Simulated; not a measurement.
# Ba2Cu4S4, PBE +U: a self-consistent calculation at fixed positions

Program: an electronic-structure code (development build), plane waves with its own PAW datasets. The cell is a known structure type with other elements put in, at an estimated volume. It was generated, and needn't be a real material.

## Input

Lengths are in Å, energies in eV and positions fractional. Keys for the starting density, mixing and convergence are left out.

```yaml
crystal:
  lattice:
    - [0.0, 6.33981429, 0.0]
    - [6.33981429, 0.0, 0.0]
    - [3.16990765, 3.16990765, -5.57531415]
  atoms:
    - { symbol: Ba, position: [0.875, 0.125, 0.75] }
    - { symbol: Ba, position: [0.125, 0.875, 0.25] }
    - { symbol: Cu, position: [0.5, 0.5, 0.0], spin: 1.0 }
    - { symbol: Cu, position: [0.5, 0.0, 0.5], spin: 1.0 }
    - { symbol: Cu, position: [0.0, 0.5, 0.0], spin: 1.0 }
    - { symbol: Cu, position: [0.5, 0.5, 0.5], spin: 1.0 }
    - { symbol: S, position: [0.385, 0.135, 0.73] }
    - { symbol: S, position: [0.135, 0.385, 0.23] }
    - { symbol: S, position: [0.615, 0.865, 0.27] }
    - { symbol: S, position: [0.865, 0.615, 0.77] }
kpoints:
  mp_grid: { grid: [3, 3, 3], shift: [0.0, 0.0, 0.0] }
magnetization:
  spin_polarized: true
scf:
  occupations: { method: fermi_dirac }
  lower_state_search: "off"
hamiltonian:
  pseudopotentials: { kind: paw }
  xc: pbe
  hubbard:
    projectors: all-electron-ortho-atomic
    sites: [{ species: Cu, l: d, u_eff: 3.63 }]
basis:
  ecutwfc: 420
```

## Result

- Free energy: -42014.8628 eV per cell, -4201.4863 eV per atom (its zero depends on the PAW datasets)
- Energy extrapolated to zero smearing: -42014.8627 eV per cell
- Valence electrons: 120
- k-points at the start of the run: 6
- Spin: collinear, with every site's spin moment under 0.01 μB

Electrons near each atom are the smooth valence density's integral over a sphere (radii in Å: Ba 1.40, Cu 1.40, S 1.32). The spheres may overlap, only waves up to 11 Å⁻¹ are summed, and the values aren't ionic charges.

| Atom | Electrons |
|---|---|
| Ba 1 | 7.43 |
| Ba 2 | 7.43 |
| Cu 3 | 18.99 |
| Cu 4 | 18.99 |
| Cu 5 | 18.99 |
| Cu 6 | 18.99 |
| S 7 | 5.78 |
| S 8 | 5.78 |
| S 9 | 5.78 |
| S 10 | 5.78 |

Long-wave Fourier components of the smooth valence density, as its integral over the cell times exp(-iG·r), in electrons:

| h k l | d, Å | Re | Im |
|---|---|---|---|
| 0 1 1 | 5.511 | -25.8 | 0.00 |
| 1 0 1 | 5.511 | 25.8 | 0.00 |
| 0 1 0 | 5.511 | -25.8 | 0.00 |
| 1 0 0 | 5.511 | -25.8 | 0.00 |
| 1 1 2 | 3.494 | 4.53 | 0.00 |
| 1 1 0 | 3.494 | -4.53 | 0.00 |
| 1 -1 1 | 3.494 | 4.53 | 0.00 |
| 1 -1 -1 | 3.494 | -4.53 | 0.00 |
| 0 1 2 | 3.206 | -37.0 | 0.00 |
| 1 0 2 | 3.206 | -37.0 | 0.00 |
| 0 1 -1 | 3.206 | -37.0 | 0.00 |
| 1 0 -1 | 3.206 | 37.0 | 0.00 |
| 0 2 1 | 3.170 | 19.4 | 0.00 |
| 2 0 1 | 3.170 | -19.4 | 0.00 |

This state isn't known to be the ground state.
